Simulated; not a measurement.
# Cr3Er3In3, PBE: a self-consistent calculation at fixed positions

Program: an electronic-structure code (development build), plane waves with its own PAW datasets. The cell is disordered. It was generated, and needn't be a real material.

## Input

Lengths are in Å, energies in eV and positions fractional. Keys for the starting density, mixing and convergence are left out.

```yaml
crystal:
  lattice:
    - [6.201893, 0.848343, 1.0132]
    - [-1.304416, 5.609373, 1.344873]
    - [0.434985, -0.091369, 5.57802]
  atoms:
    - { symbol: Cr, position: [0.626925, 0.174141, 0.297783] }
    - { symbol: Cr, position: [0.900836, 0.946487, 0.033951] }
    - { symbol: Er, position: [0.440134, 0.756421, 0.669959] }
    - { symbol: Er, position: [0.874601, 0.545637, 0.427674] }
    - { symbol: Er, position: [0.252395, 0.315576, 0.109501] }
    - { symbol: Cr, position: [0.770215, 0.548241, 0.952971] }
    - { symbol: In, position: [0.176993, 0.211176, 0.649377] }
    - { symbol: In, position: [0.628267, 0.157441, 0.806433] }
    - { symbol: In, position: [0.296327, 0.819354, 0.204552] }
kpoints:
  mp_grid: { grid: [3, 3, 4], shift: [0.5, 0.0, 0.0] }
magnetization:
  spin_polarized: false
scf:
  occupations: { method: fermi_dirac }
  lower_state_search: "off"
hamiltonian:
  pseudopotentials: { kind: paw }
  xc: pbe
basis:
  ecutwfc: 420
```

## Result

- Free energy: -63178.9850 eV per cell, -7019.8872 eV per atom (its zero depends on the PAW datasets)
- Energy extrapolated to zero smearing: -63178.1272 eV per cell
- Valence electrons: 147
- k-points at the start of the run: 19
- Spin: not polarised

Electrons near each atom are the smooth valence density's integral over a sphere (radii in Å: Cr 1.40, Er 1.40, In 1.40). The spheres may overlap, only waves up to 11 Å⁻¹ are summed, and the values aren't ionic charges.

| Atom | Electrons |
|---|---|
| Cr 1 | 13.25 |
| Cr 2 | 13.24 |
| Er 3 | 20.13 |
| Er 4 | 20.21 |
| Er 5 | 20.21 |
| Cr 6 | 13.15 |
| In 7 | 11.63 |
| In 8 | 11.77 |
| In 9 | 11.64 |

Long-wave Fourier components of the smooth valence density, as its integral over the cell times exp(-iG·r), in electrons:

| h k l | d, Å | Re | Im |
|---|---|---|---|
| 1 0 0 | 6.134 | -7.64 | 3.34 |
| 0 1 0 | 5.771 | -6.45 | -6.10 |
| 0 0 1 | 5.317 | 8.91 | -6.08 |
| 1 0 1 | 4.627 | 0.80 | -15.8 |
| 1 -1 0 | 4.436 | -7.04 | -5.09 |
| 0 1 1 | 4.404 | 0.08 | -5.12 |
| 1 1 0 | 4.003 | -17.6 | -10.8 |
| 1 1 1 | 3.816 | 26.0 | 25.8 |
| 1 0 -1 | 3.600 | 5.64 | 10.8 |
| 0 1 -1 | 3.553 | 17.9 | -14.0 |
| 1 -1 1 | 3.434 | 9.76 | 5.46 |
| 1 -1 -1 | 3.379 | 40.1 | -0.75 |
| 2 0 0 | 3.067 | -21.9 | 17.6 |
| 2 0 1 | 2.998 | -14.9 | 15.8 |

This state isn't known to be the ground state.
